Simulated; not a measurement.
# O10Sr2CsTa3, r2SCAN: a self-consistent calculation at fixed positions

Program: an electronic-structure code (development build), plane waves with its own PAW datasets. The cell is strained, with displaced atoms. It was generated, and needn't be a real material.

## Input

Lengths are in Å, energies in eV and positions fractional. Keys for the starting density, mixing and convergence are left out.

```yaml
crystal:
  lattice:
    - [3.93476088, 0.01588476, -0.00247078]
    - [0.01588476, 3.93638731, 0.01289465]
    - [-0.00984503, 0.05137982, 15.71144627]
  atoms:
    - { symbol: O, position: [0.99820912, 0.50696485, 0.26206814] }
    - { symbol: O, position: [0.49613251, 0.974339, 0.25789551] }
    - { symbol: O, position: [0.00390841, 0.49144842, 0.73712271] }
    - { symbol: O, position: [0.50566247, 0.98866515, 0.74723767] }
    - { symbol: Sr, position: [0.51230991, 0.48362295, 0.1446231] }
    - { symbol: Sr, position: [0.48425613, 0.51145631, 0.85596445] }
    - { symbol: O, position: [0.97925467, 0.99191633, 0.39882321] }
    - { symbol: O, position: [0.00328592, 0.99114881, 0.60309812] }
    - { symbol: Cs, position: [0.50111534, 0.50758072, 0.50133175] }
    - { symbol: Ta, position: [0.00135136, 0.999826, 0.28125191] }
    - { symbol: Ta, position: [0.98355246, 0.00639412, 0.72375779] }
    - { symbol: O, position: [0.99823982, 0.00842346, 0.13022496] }
    - { symbol: O, position: [0.01286749, 0.00675115, 0.87077236] }
    - { symbol: O, position: [0.99454649, 0.49215408, 0.99917223] }
    - { symbol: O, position: [0.50262641, 0.01081287, 0.99961402] }
    - { symbol: Ta, position: [0.99453831, 0.00216634, 0.00109158] }
kpoints:
  mp_grid: { grid: [5, 5, 2], shift: [0.5, 0.0, 0.5] }
magnetization:
  spin_polarized: false
scf:
  occupations: { method: methfessel_paxton, width: 0.018 }
  lower_state_search: "off"
hamiltonian:
  pseudopotentials: { kind: paw }
  xc: r2scan
basis:
  ecutwfc: 500
```

## Result

- Free energy: -48339.0126 eV per cell, -3021.1883 eV per atom (its zero depends on the PAW datasets)
- Energy extrapolated to zero smearing: -48339.0126 eV per cell
- Valence electrons: 128
- k-points at the start of the run: 25
- Spin: not polarised

Electrons near each atom are the smooth valence density's integral over a sphere (radii in Å: O 0.95, Sr 1.40, Cs 1.40, Ta 1.40). The spheres may overlap, only waves up to 11 Å⁻¹ are summed, and the values aren't ionic charges.

| Atom | Electrons |
|---|---|
| O 1 | 5.83 |
| O 2 | 5.82 |
| O 3 | 5.84 |
| O 4 | 5.84 |
| Sr 5 | 8.02 |
| Sr 6 | 8.03 |
| O 7 | 5.67 |
| O 8 | 5.64 |
| Cs 9 | 6.69 |
| Ta 10 | 11.84 |
| Ta 11 | 11.84 |
| O 12 | 5.73 |
| O 13 | 5.74 |
| O 14 | 5.85 |
| O 15 | 5.85 |
| Ta 16 | 11.87 |

Long-wave Fourier components of the smooth valence density, as the integral over the cell of the density times exp(-iG·r), in electrons:

| h k l | d, Å | Re | Im |
|---|---|---|---|
| 0 0 1 | 15.711 | 20.4 | 0.12 |
| 0 0 2 | 7.856 | -15.5 | 0.76 |
| 0 0 3 | 5.237 | 10.6 | -0.31 |
| 0 1 0 | 3.936 | 28.8 | 0.18 |
| 1 0 0 | 3.935 | 28.7 | 1.44 |
| 0 0 4 | 3.928 | 25.6 | -1.14 |
| 0 1 1 | 3.824 | 2.03 | -1.78 |
| 1 0 -1 | 3.818 | 0.07 | -0.38 |
| 1 0 1 | 3.816 | 1.29 | -0.39 |
| 0 1 -1 | 3.812 | 1.17 | -1.85 |
| 0 1 2 | 3.528 | -6.83 | -0.43 |
| 1 0 -2 | 3.520 | -6.41 | 0.10 |
| 1 0 2 | 3.516 | -4.52 | 0.04 |
| 0 1 -2 | 3.510 | -4.39 | -1.79 |

This state isn't known to be the ground state.
